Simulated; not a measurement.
# Tb6Se8, r2SCAN: a self-consistent calculation at fixed positions

Program: an electronic-structure code (development build), plane waves with its own PAW datasets. The cell is strained, with displaced atoms. It was generated, and needn't be a real material.

## Input

Lengths are in Å, energies in eV and positions fractional. Keys for the starting density, mixing and convergence are left out.

```yaml
crystal:
  lattice:
    - [-4.337664, 4.359411, 4.476539]
    - [4.268793, -4.321336, 4.369593]
    - [4.386186, 4.369858, -4.438463]
  atoms:
    - { symbol: Tb, position: [0.251882, 0.62159, 0.372599] }
    - { symbol: Tb, position: [0.369977, 0.261089, 0.619388] }
    - { symbol: Tb, position: [0.731497, 0.859248, 0.103326] }
    - { symbol: Tb, position: [0.120003, 0.746918, 0.861724] }
    - { symbol: Tb, position: [0.624045, 0.362193, 0.238051] }
    - { symbol: Tb, position: [0.874935, 0.129487, 0.754321] }
    - { symbol: Se, position: [0.164539, 0.171285, 0.176352] }
    - { symbol: Se, position: [0.839931, 0.505255, 0.997519] }
    - { symbol: Se, position: [0.498717, 0.992415, 0.32797] }
    - { symbol: Se, position: [0.986686, 0.826446, 0.505616] }
    - { symbol: Se, position: [0.335716, 0.496313, 0.002921] }
    - { symbol: Se, position: [0.678392, 0.678378, 0.673317] }
    - { symbol: Se, position: [0.998271, 0.335636, 0.494318] }
    - { symbol: Se, position: [0.493275, 0.999192, 0.829385] }
kpoints:
  mp_grid: { grid: [3, 3, 3], shift: [0.5, 0.5, 0.0] }
magnetization:
  spin_polarized: false
scf:
  occupations: { method: fermi_dirac }
  lower_state_search: standard
hamiltonian:
  pseudopotentials: { kind: paw }
  xc: r2scan
basis:
  ecutwfc: 500
```

## Result

- Free energy: -103563.5521 eV per cell, -7397.3966 eV per atom (its zero depends on the PAW datasets)
- Energy extrapolated to zero smearing: -103563.1798 eV per cell
- Valence electrons: 242
- k-points at the start of the run: 14
- Spin: not polarised

Electrons near each atom are the smooth valence density's integral over a sphere (radii in Å: Tb 1.40, Se 1.40). The spheres may overlap, only waves up to 11 Å⁻¹ are summed, and the values aren't ionic charges.

| Atom | Electrons |
|---|---|
| Tb 1 | 16.73 |
| Tb 2 | 16.72 |
| Tb 3 | 16.74 |
| Tb 4 | 16.75 |
| Tb 5 | 16.73 |
| Tb 6 | 16.73 |
| Se 7 | 15.22 |
| Se 8 | 15.21 |
| Se 9 | 15.20 |
| Se 10 | 15.20 |
| Se 11 | 15.22 |
| Se 12 | 15.24 |
| Se 13 | 15.23 |
| Se 14 | 15.23 |

Long-wave Fourier components of the smooth valence density, as its integral over the cell times exp(-iG·r), in electrons:

| h k l | d, Å | Re | Im |
|---|---|---|---|
| 1 0 0 | 6.240 | -0.01 | 0.88 |
| 1 0 -1 | 6.235 | -0.46 | -0.46 |
| 0 1 -1 | 6.186 | 3.98 | -0.62 |
| 0 0 1 | 6.180 | 1.78 | 1.81 |
| 0 1 0 | 6.137 | -2.40 | 1.28 |
| 1 -1 0 | 6.111 | 0.31 | 2.22 |
| 1 1 -1 | 4.423 | 2.66 | -2.06 |
| 1 -1 1 | 4.364 | 1.67 | 1.54 |
| 1 -1 -1 | 4.327 | -1.84 | -2.12 |
| 2 0 -1 | 3.613 | -5.48 | -17.1 |
| 1 1 -2 | 3.605 | 3.14 | -12.1 |
| 1 1 0 | 3.588 | -16.3 | 16.4 |
| 1 0 1 | 3.581 | -15.1 | 20.9 |
| 0 1 -2 | 3.579 | -12.1 | 14.6 |

This state isn't known to be the ground state.
